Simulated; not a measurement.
# Co5Dy, PBE +U: a self-consistent calculation at fixed positions

Program: an electronic-structure code (development build), plane waves with its own PAW datasets. The cell is a known structure type with other elements put in, at an estimated volume. It was generated, and needn't be a real material.

## Input

Lengths are in Å, energies in eV and positions fractional. Keys for the starting density, mixing and convergence are left out.

```yaml
crystal:
  lattice:
    - [2.52335041, 4.37056731, 0.0]
    - [-2.52335041, 4.37056731, 0.0]
    - [0.0, 0.0, 3.92158887]
  atoms:
    - { symbol: Co, position: [0.3333, 0.3334, 0.0], spin: 3.0 }
    - { symbol: Co, position: [0.6666, 0.6667, 0.0], spin: 3.0 }
    - { symbol: Dy, position: [0.0, 0.0, 0.0], spin: 5.0 }
    - { symbol: Co, position: [0.5, 0.5, 0.5], spin: 3.0 }
    - { symbol: Co, position: [0.5, 0.0, 0.5], spin: 3.0 }
    - { symbol: Co, position: [0.0, 0.5, 0.5], spin: 3.0 }
kpoints:
  mp_grid: { grid: [4, 4, 5], shift: [0.0, 0.0, 0.0] }
magnetization:
  spin_polarized: true
scf:
  occupations: { method: gaussian, width: 0.2917 }
hamiltonian:
  pseudopotentials: { kind: paw }
  xc: pbe
  hubbard:
    projectors: all-electron-ortho-atomic
    sites:
      - { species: Co, l: d, u_eff: 5.37 }
      - { species: Dy, l: f, u_eff: 6.68 }
basis:
  ecutwfc: 420
```

## Result

- Free energy: -36222.6213 eV per cell, -6037.1036 eV per atom (its zero depends on the PAW datasets)
- Energy extrapolated to zero smearing: -36222.5504 eV per cell
- Valence electrons: 105
- k-points at the start of the run: 42 (the crystal's symmetry wasn't imposed)
- Spin: collinear
- Total spin moment of the cell: about 3.7 μB

Electrons near each atom are the smooth valence density's integral over a sphere (radii in Å: Co 1.39, Dy 1.40). The spheres may overlap, only waves up to 11 Å⁻¹ are summed, and the values aren't ionic charges. The spin moments are the program's own, from other spheres that don't overlap.

| Atom | Electrons | Spin moment, μB |
|---|---|---|
| Co 1 | 16.85 | 1.85 |
| Co 2 | 16.85 | 1.85 |
| Dy 3 | 17.87 | -5.27 |
| Co 4 | 16.82 | 1.85 |
| Co 5 | 16.81 | 1.83 |
| Co 6 | 16.82 | 1.87 |

Long-wave Fourier components of the smooth valence density, as its integral over the cell times exp(-iG·r), in electrons:

| h k l | d, Å | Re | Im |
|---|---|---|---|
| 0 1 0 | 4.371 | -13.7 | 0.00 |
| 1 0 0 | 4.371 | -13.7 | 0.00 |
| 1 1 0 | 4.371 | -13.7 | 0.00 |
| 0 0 1 | 3.922 | 0.66 | 0.00 |
| 0 1 1 | 2.919 | 12.2 | 0.00 |
| 0 1 -1 | 2.919 | 12.2 | 0.00 |
| 1 0 1 | 2.919 | 12.2 | 0.00 |
| 1 0 -1 | 2.919 | 12.2 | 0.00 |
| 1 1 1 | 2.919 | 12.2 | 0.00 |
| 1 1 -1 | 2.919 | 12.2 | 0.00 |
| 1 -1 0 | 2.523 | 22.2 | 0.01 |
| 1 2 0 | 2.523 | 22.2 | -0.01 |
| 2 1 0 | 2.523 | 22.2 | 0.01 |
| 0 2 0 | 2.185 | 30.0 | 0.01 |

This state isn't known to be the ground state. An open f shell has many self-consistent states, and a run often ends in a higher one.
